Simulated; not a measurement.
# O2SNd2, r2SCAN +U: a self-consistent calculation at fixed positions

Program: an electronic-structure code (development build), plane waves with its own PAW datasets. The cell matches entry 4124662 of the Crystallography Open Database, at 0.982 times its volume per atom.

## Input

Lengths are in Å, energies in eV and positions fractional. Keys for the starting density, mixing and convergence are left out.

```yaml
crystal:
  lattice:
    - [3.922735, 0.0, 0.0]
    - [-1.961367, 3.397192, 0.0]
    - [0.0, 0.0, 6.749967]
  atoms:
    - { symbol: O, position: [0.3333, 0.6667, 0.64] }
    - { symbol: O, position: [0.6667, 0.3333, 0.36] }
    - { symbol: S, position: [0.0, 0.0, 0.0] }
    - { symbol: Nd, position: [0.3333, 0.6667, 0.29], spin: 3.0 }
    - { symbol: Nd, position: [0.6667, 0.3333, 0.71], spin: -3.0 }
kpoints:
  mp_grid: { grid: [5, 5, 3], shift: [0.0, 0.0, 0.5] }
magnetization:
  spin_polarized: true
scf:
  occupations: { method: fermi_dirac, width: 0.0112 }
hamiltonian:
  pseudopotentials: { kind: paw }
  xc: r2scan
  hubbard:
    projectors: all-electron-ortho-atomic
    sites: [{ species: Nd, l: f, u: 4.7, j: 0.86 }]
    double_counting: amf
basis:
  ecutwfc: 500
```

## Result

- Free energy: -16753.9454 eV per cell, -3350.7891 eV per atom (its zero depends on the PAW datasets)
- Energy extrapolated to zero smearing: -16753.9454 eV per cell
- Valence electrons: 46
- k-points at the start of the run: 38 (the crystal's symmetry wasn't imposed)
- Spin: collinear
- Total spin moment of the cell: about 0.0 μB

Electrons near each atom are the smooth valence density's integral over a sphere (radii in Å: O 0.95, S 1.32, Nd 1.40). The spheres may overlap, only waves up to 11 Å⁻¹ are summed, and the values aren't ionic charges. The spin moments are the program's own, from other spheres that don't overlap.

| Atom | Electrons | Spin moment, μB |
|---|---|---|
| O 1 | 5.76 | 0.00 |
| O 2 | 5.76 | 0.00 |
| S 3 | 5.43 | 0.00 |
| Nd 4 | 11.56 | 0.95 |
| Nd 5 | 11.56 | -0.95 |

Long-wave Fourier components of the smooth valence density, as its integral over the cell times exp(-iG·r), in electrons:

| h k l | d, Å | Re | Im |
|---|---|---|---|
| 0 0 1 | 6.750 | -7.81 | 0.00 |
| 0 1 0 | 3.397 | -9.27 | 0.00 |
| 1 0 0 | 3.397 | -9.27 | 0.00 |
| 1 -1 0 | 3.397 | -9.28 | 0.00 |
| 0 0 2 | 3.375 | -11.7 | 0.00 |
| 0 1 1 | 3.034 | 12.4 | -0.01 |
| 0 1 -1 | 3.034 | 2.48 | 0.00 |
| 1 0 1 | 3.034 | 2.48 | 0.00 |
| 1 0 -1 | 3.034 | 12.4 | -0.01 |
| 1 -1 1 | 3.034 | 12.4 | 0.00 |
| 1 -1 -1 | 3.034 | 2.48 | 0.00 |
| 0 1 2 | 2.394 | 8.90 | 0.01 |
| 0 1 -2 | 2.394 | 3.82 | -0.01 |
| 1 0 2 | 2.394 | 3.82 | -0.01 |

This state isn't known to be the ground state. An open f shell has many self-consistent states, and a run often ends in a higher one.
